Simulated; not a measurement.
# O8Na6Sb2, r2SCAN: a self-consistent calculation at fixed positions

Program: an electronic-structure code (development build), plane waves with its own PAW datasets. The cell matches entry 1525240 of the Crystallography Open Database, at 0.983 times its volume per atom.

## Input

Lengths are in Å, energies in eV and positions fractional. Keys for the starting density, mixing and convergence are left out.

```yaml
crystal:
  lattice:
    - [5.762344, 0.0, 0.0]
    - [0.0, 6.557836, 0.0]
    - [-1.789509, 0.0, 5.081582]
  atoms:
    - { symbol: O, position: [0.232, 0.342, 0.471] }
    - { symbol: O, position: [0.768, 0.342, 0.029] }
    - { symbol: O, position: [0.768, 0.658, 0.529] }
    - { symbol: O, position: [0.232, 0.658, 0.971] }
    - { symbol: Na, position: [0.5, 0.394, 0.25] }
    - { symbol: Na, position: [0.5, 0.606, 0.75] }
    - { symbol: Sb, position: [0.0, 0.136, 0.25] }
    - { symbol: Sb, position: [0.0, 0.864, 0.75] }
    - { symbol: O, position: [0.203, 0.103, 0.0] }
    - { symbol: O, position: [0.797, 0.103, 0.5] }
    - { symbol: O, position: [0.797, 0.897, 0.0] }
    - { symbol: O, position: [0.203, 0.897, 0.5] }
    - { symbol: Na, position: [0.5, 0.874, 0.25] }
    - { symbol: Na, position: [0.5, 0.126, 0.75] }
    - { symbol: Na, position: [0.0, 0.619, 0.25] }
    - { symbol: Na, position: [0.0, 0.381, 0.75] }
kpoints:
  mp_grid: { grid: [4, 3, 4], shift: [0.5, 0.5, 0.0] }
magnetization:
  spin_polarized: false
scf:
  occupations: { method: gaussian, width: 0.0961 }
  lower_state_search: "off"
hamiltonian:
  pseudopotentials: { kind: paw }
  xc: r2scan
basis:
  ecutwfc: 500
```

## Result

- Free energy: -26486.7884 eV per cell, -1655.4243 eV per atom (its zero depends on the PAW datasets)
- Energy extrapolated to zero smearing: -26486.7884 eV per cell
- Valence electrons: 132
- k-points at the start of the run: 16
- Spin: not polarised

Electrons near each atom are the smooth valence density's integral over a sphere (radii in Å: O 0.95, Na 1.40, Sb 1.40). The spheres may overlap, only waves up to 11 Å⁻¹ are summed, and the values aren't ionic charges.

| Atom | Electrons |
|---|---|
| O 1 | 5.72 |
| O 2 | 5.72 |
| O 3 | 5.72 |
| O 4 | 5.72 |
| Na 5 | 8.44 |
| Na 6 | 8.44 |
| Sb 7 | 13.54 |
| Sb 8 | 13.54 |
| O 9 | 5.73 |
| O 10 | 5.73 |
| O 11 | 5.73 |
| O 12 | 5.73 |
| Na 13 | 8.56 |
| Na 14 | 8.56 |
| Na 15 | 8.61 |
| Na 16 | 8.61 |

Long-wave Fourier components of the smooth valence density, as its integral over the cell times exp(-iG·r), in electrons:

| h k l | d, Å | Re | Im |
|---|---|---|---|
| 0 1 0 | 6.558 | 9.05 | 0.00 |
| 1 0 0 | 5.435 | 17.5 | 0.00 |
| 1 1 0 | 4.185 | 7.88 | 0.00 |
| 1 -1 0 | 4.185 | 7.88 | 0.00 |
| 0 1 1 | 4.017 | -7.55 | 0.00 |
| 0 1 -1 | 4.017 | 7.55 | 0.00 |
| 1 1 -1 | 3.733 | 12.3 | 0.00 |
| 1 -1 -1 | 3.733 | -12.3 | 0.00 |
| 0 2 0 | 3.279 | -1.11 | 0.00 |
| 1 1 1 | 2.888 | -0.73 | 0.00 |
| 1 -1 1 | 2.888 | 0.73 | 0.00 |
| 1 2 0 | 2.808 | -3.54 | 0.00 |
| 1 -2 0 | 2.808 | -3.54 | 0.00 |
| 0 2 1 | 2.755 | -0.60 | 0.00 |

This state isn't known to be the ground state.
